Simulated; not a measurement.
# UN, PBE: a self-consistent calculation at fixed positions

Program: an electronic-structure code (development build), plane waves with its own PAW datasets. The cell is a known structure type with other elements put in, at an estimated volume. It was generated, and needn't be a real material.

## Input

Lengths are in Å, energies in eV and positions fractional. Keys for the starting density, mixing and convergence are left out.

```yaml
crystal:
  lattice:
    - [0.0, 2.5592109, 2.5592109]
    - [2.5592109, 0.0, 2.5592109]
    - [2.5592109, 2.5592109, 0.0]
  atoms:
    - { symbol: U, position: [0.0, 0.0, 0.0], spin: 2.0 }
    - { symbol: "N", position: [0.5, 0.5, 0.5] }
kpoints:
  mp_grid: { grid: [6, 6, 6], shift: [0.0, 0.0, 0.0] }
magnetization:
  spin_polarized: true
scf:
  occupations: { method: gaussian, width: 0.0303 }
hamiltonian:
  pseudopotentials: { kind: paw }
  xc: pbe
basis:
  ecutwfc: 420
```

## Result

- Free energy: -14476.7505 eV per cell, -7238.3753 eV per atom (its zero depends on the PAW datasets)
- Energy extrapolated to zero smearing: -14476.7495 eV per cell
- Valence electrons: 19
- k-points at the start of the run: 16
- Spin: collinear
- Total spin moment of the cell: about 1.9 μB

Electrons near each atom are the smooth valence density's integral over a sphere (radii in Å: U 1.40, N 1.02). The spheres may overlap, only waves up to 11 Å⁻¹ are summed, and the values aren't ionic charges. The spin moments are the program's own, from other spheres that don't overlap.

| Atom | Electrons | Spin moment, μB |
|---|---|---|
| U 1 | 10.87 | 1.57 |
| N 2 | 4.77 | -0.11 |

Long-wave Fourier components of the smooth valence density, as the integral over the cell of the density times exp(-iG·r), in electrons:

| h k l | d, Å | Re | Im |
|---|---|---|---|
| 0 0 1 | 2.955 | 1.93 | 0.00 |
| 0 1 0 | 2.955 | 1.93 | 0.00 |
| 1 0 0 | 2.955 | 1.93 | 0.00 |
| 1 1 1 | 2.955 | 1.93 | 0.00 |
| 0 1 1 | 2.559 | 6.95 | 0.00 |
| 1 0 1 | 2.559 | 6.95 | 0.00 |
| 1 1 0 | 2.559 | 6.95 | 0.00 |
| 0 1 -1 | 1.810 | 2.96 | 0.00 |
| 1 0 -1 | 1.810 | 2.96 | 0.00 |
| 1 1 2 | 1.810 | 2.96 | 0.00 |
| 1 2 1 | 1.810 | 2.96 | 0.00 |
| 1 -1 0 | 1.810 | 2.96 | 0.00 |
| 2 1 1 | 1.810 | 2.96 | 0.00 |
| 0 1 2 | 1.543 | -0.65 | 0.00 |

This state isn't known to be the ground state. An open f shell has many self-consistent states, and a run often ends in a higher one.
